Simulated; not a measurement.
# Tl2K2O2, a composed functional: a self-consistent calculation at fixed positions

Program: an electronic-structure code (development build), plane waves with its own PAW datasets. The cell matches entry 1528008 of the Crystallography Open Database, at 0.966 times its volume per atom.

## Input

Lengths are in Å, energies in eV and positions fractional. Keys for the starting density, mixing and convergence are left out.

```yaml
crystal:
  lattice:
    - [6.36188408, 1.78992869, 0.0]
    - [6.36188408, -1.78992869, 0.0]
    - [1.76503479, 0.0, -5.95865827]
  atoms:
    - { symbol: Tl, position: [0.362, 0.362, 0.851] }
    - { symbol: Tl, position: [0.638, 0.638, 0.149] }
    - { symbol: K, position: [0.128, 0.128, 0.654] }
    - { symbol: K, position: [0.872, 0.872, 0.346] }
    - { symbol: O, position: [0.748, 0.748, 0.76] }
    - { symbol: O, position: [0.252, 0.252, 0.24] }
kpoints:
  mp_grid: { grid: [5, 5, 3], shift: [0.5, 0.5, 0.5] }
magnetization:
  spin_polarized: false
scf:
  occupations: { method: fermi_dirac, width: 0.0253 }
  lower_state_search: "off"
hamiltonian:
  pseudopotentials: { kind: paw }
  xc: { exchange: { rpbe: 0.81, slater: 0.19 }, correlation: lda }
basis:
  ecutwfc: 420
```

## Result

- Free energy: -27201.3832 eV per cell, -4533.5639 eV per atom (its zero depends on the PAW datasets)
- Energy extrapolated to zero smearing: -27201.3832 eV per cell
- Valence electrons: 56
- k-points at the start of the run: 24
- Spin: not polarised

Electrons near each atom are the smooth valence density's integral over a sphere (radii in Å: Tl 1.40, K 1.40, O 0.95). The spheres may overlap, only waves up to 11 Å⁻¹ are summed, and the values aren't ionic charges.

| Atom | Electrons |
|---|---|
| Tl 1 | 11.29 |
| Tl 2 | 11.29 |
| K 3 | 7.92 |
| K 4 | 7.92 |
| O 5 | 5.59 |
| O 6 | 5.59 |

Long-wave Fourier components of the smooth valence density, as its integral over the cell times exp(-iG·r), in electrons:

| h k l | d, Å | Re | Im |
|---|---|---|---|
| 1 1 0 | 6.100 | -15.6 | 0.00 |
| 0 0 1 | 5.959 | 5.03 | 0.00 |
| 1 1 1 | 5.037 | -6.52 | 0.00 |
| 1 1 -1 | 3.762 | 1.56 | 0.00 |
| 0 1 0 | 3.435 | -2.65 | 0.00 |
| 1 0 0 | 3.435 | -2.65 | 0.00 |
| 2 2 1 | 3.095 | 0.66 | 0.00 |
| 0 1 1 | 3.085 | -4.04 | 0.00 |
| 1 0 1 | 3.085 | -4.04 | 0.00 |
| 2 2 0 | 3.050 | -14.4 | 0.00 |
| 1 1 2 | 3.039 | -12.9 | 0.00 |
| 0 0 2 | 2.979 | -17.0 | 0.00 |
| 0 1 -1 | 2.878 | -14.0 | 0.00 |
| 1 0 -1 | 2.878 | -14.0 | 0.00 |

This state isn't known to be the ground state.
